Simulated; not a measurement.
# S8Mn2Yb4, PBE: a self-consistent calculation at fixed positions

Program: an electronic-structure code (development build), plane waves with its own PAW datasets. The cell is strained, with displaced atoms. It was generated, and needn't be a real material.

## Input

Lengths are in Å, energies in eV and positions fractional. Keys for the starting density, mixing and convergence are left out.

```yaml
crystal:
  lattice:
    - [0.159828, 5.466395, 5.519729]
    - [5.480614, 0.111156, 5.568401]
    - [5.551312, 5.585765, 0.040458]
  atoms:
    - { symbol: S, position: [0.349791, 0.384398, 0.383051] }
    - { symbol: S, position: [0.374604, 0.899076, 0.869446] }
    - { symbol: S, position: [0.380408, 0.373258, 0.870747] }
    - { symbol: S, position: [0.861957, 0.344475, 0.898178] }
    - { symbol: S, position: [0.852568, 0.404246, 0.394174] }
    - { symbol: S, position: [0.880311, 0.849596, 0.873104] }
    - { symbol: S, position: [0.396142, 0.869373, 0.367234] }
    - { symbol: S, position: [0.870937, 0.871113, 0.370128] }
    - { symbol: Mn, position: [0.965494, 0.026673, 0.024269] }
    - { symbol: Mn, position: [0.25672, 0.235669, 0.241704] }
    - { symbol: Yb, position: [0.64096, 0.602485, 0.643031] }
    - { symbol: Yb, position: [0.136008, 0.628531, 0.641044] }
    - { symbol: Yb, position: [0.635029, 0.611682, 0.118668] }
    - { symbol: Yb, position: [0.632907, 0.105227, 0.657445] }
kpoints:
  mp_grid: { grid: [3, 3, 3], shift: [0.5, 0.5, 0.0] }
magnetization:
  spin_polarized: false
scf:
  occupations: { method: fermi_dirac }
  lower_state_search: "off"
hamiltonian:
  pseudopotentials: { kind: paw }
  xc: pbe
basis:
  ecutwfc: 420
```

## Result

- Free energy: -70208.1561 eV per cell, -5014.8683 eV per atom (its zero depends on the PAW datasets)
- Energy extrapolated to zero smearing: -70207.6875 eV per cell
- Valence electrons: 174
- k-points at the start of the run: 14
- Spin: not polarised

Electrons near each atom are the smooth valence density's integral over a sphere (radii in Å: S 1.32, Mn 1.40, Yb 1.40). The spheres may overlap, only waves up to 11 Å⁻¹ are summed, and the values aren't ionic charges.

| Atom | Electrons |
|---|---|
| S 1 | 5.25 |
| S 2 | 5.33 |
| S 3 | 5.45 |
| S 4 | 5.63 |
| S 5 | 5.40 |
| S 6 | 5.48 |
| S 7 | 5.36 |
| S 8 | 5.36 |
| Mn 9 | 14.60 |
| Mn 10 | 14.18 |
| Yb 11 | 22.15 |
| Yb 12 | 22.12 |
| Yb 13 | 22.06 |
| Yb 14 | 22.11 |

Long-wave Fourier components of the smooth valence density, as its integral over the cell times exp(-iG·r), in electrons:

| h k l | d, Å | Re | Im |
|---|---|---|---|
| 1 1 1 | 6.444 | -20.0 | -14.4 |
| 0 0 1 | 6.381 | -9.03 | 21.4 |
| 0 1 0 | 6.270 | -17.2 | 13.8 |
| 1 0 0 | 6.196 | -16.2 | 22.6 |
| 1 1 0 | 5.523 | 0.33 | 0.12 |
| 1 0 1 | 5.467 | -4.86 | 1.46 |
| 0 1 1 | 5.432 | -0.63 | -6.18 |
| 1 1 2 | 3.937 | 21.4 | -13.9 |
| 1 2 1 | 3.905 | 22.2 | -7.61 |
| 0 1 -1 | 3.889 | 23.9 | -1.92 |
| 2 1 1 | 3.881 | 23.7 | 6.35 |
| 1 0 -1 | 3.842 | 22.1 | 7.73 |
| 1 -1 0 | 3.774 | 21.8 | -1.03 |
| 2 2 1 | 3.349 | 32.5 | -42.0 |

This state isn't known to be the ground state.
